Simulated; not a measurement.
# Mg2Ge2Se6, LDA: a self-consistent calculation at fixed positions

Program: an electronic-structure code (development build), plane waves with its own PAW datasets. The cell is a known structure type with other elements put in, then strained and with its atoms displaced. It was generated, and needn't be a real material.

## Input

Lengths are in Å, energies in eV and positions fractional. Keys for the starting density, mixing and convergence are left out.

```yaml
crystal:
  lattice:
    - [3.11106, 5.410191, -0.083757]
    - [-3.028698, 5.362639, -0.057342]
    - [-3.08066, 1.696109, 5.725859]
  atoms:
    - { symbol: Mg, position: [0.349395, 0.25039, 0.077548] }
    - { symbol: Mg, position: [0.637571, 0.773021, 0.901783] }
    - { symbol: Ge, position: [0.183693, 0.656221, 0.479328] }
    - { symbol: Ge, position: [0.876125, 0.337021, 0.548161] }
    - { symbol: Se, position: [0.583426, 0.188374, 0.740564] }
    - { symbol: Se, position: [0.272305, 0.744, 0.727748] }
    - { symbol: Se, position: [0.973776, 0.481303, 0.75191] }
    - { symbol: Se, position: [0.433392, 0.767152, 0.267566] }
    - { symbol: Se, position: [0.809883, 0.106704, 0.314354] }
    - { symbol: Se, position: [0.015916, 0.537796, 0.253337] }
kpoints:
  mp_grid: { grid: [4, 4, 3], shift: [0.5, 0.0, 0.5] }
magnetization:
  spin_polarized: false
scf:
  occupations: { method: fermi_dirac }
  lower_state_search: "off"
hamiltonian:
  pseudopotentials: { kind: paw }
  xc: lda
basis:
  ecutwfc: 420
```

## Result

- Free energy: -44534.6221 eV per cell, -4453.4622 eV per atom (its zero depends on the PAW datasets)
- Energy extrapolated to zero smearing: -44534.6089 eV per cell
- Valence electrons: 144
- k-points at the start of the run: 24
- Spin: not polarised

Electrons near each atom are the smooth valence density's integral over a sphere (radii in Å: Mg 1.40, Ge 1.40, Se 1.40). The spheres may overlap, only waves up to 11 Å⁻¹ are summed, and the values aren't ionic charges.

| Atom | Electrons |
|---|---|
| Mg 1 | 9.24 |
| Mg 2 | 9.46 |
| Ge 3 | 13.98 |
| Ge 4 | 13.39 |
| Se 5 | 15.37 |
| Se 6 | 15.40 |
| Se 7 | 15.46 |
| Se 8 | 15.30 |
| Se 9 | 15.22 |
| Se 10 | 15.31 |

Long-wave Fourier components of the smooth valence density, as its integral over the cell times exp(-iG·r), in electrons:

| h k l | d, Å | Re | Im |
|---|---|---|---|
| 0 0 1 | 5.734 | -19.1 | 4.09 |
| 1 1 0 | 5.178 | 0.57 | 5.75 |
| 1 0 0 | 5.096 | 8.68 | -1.55 |
| 0 1 1 | 5.056 | 14.0 | -7.49 |
| 1 0 -1 | 4.596 | -19.3 | 4.07 |
| 0 1 0 | 4.523 | -20.8 | 7.08 |
| 1 1 1 | 4.511 | -27.8 | -1.10 |
| 1 1 -1 | 3.404 | -23.5 | 0.64 |
| 0 1 2 | 3.330 | -13.6 | -0.60 |
| 1 0 1 | 3.324 | -20.1 | -5.02 |
| 2 1 0 | 3.120 | -7.16 | -7.00 |
| 1 2 1 | 3.079 | 0.38 | -14.4 |
| 1 -1 -1 | 3.070 | 14.0 | 4.44 |
| 1 0 -2 | 2.924 | 14.0 | -1.93 |

This state isn't known to be the ground state.
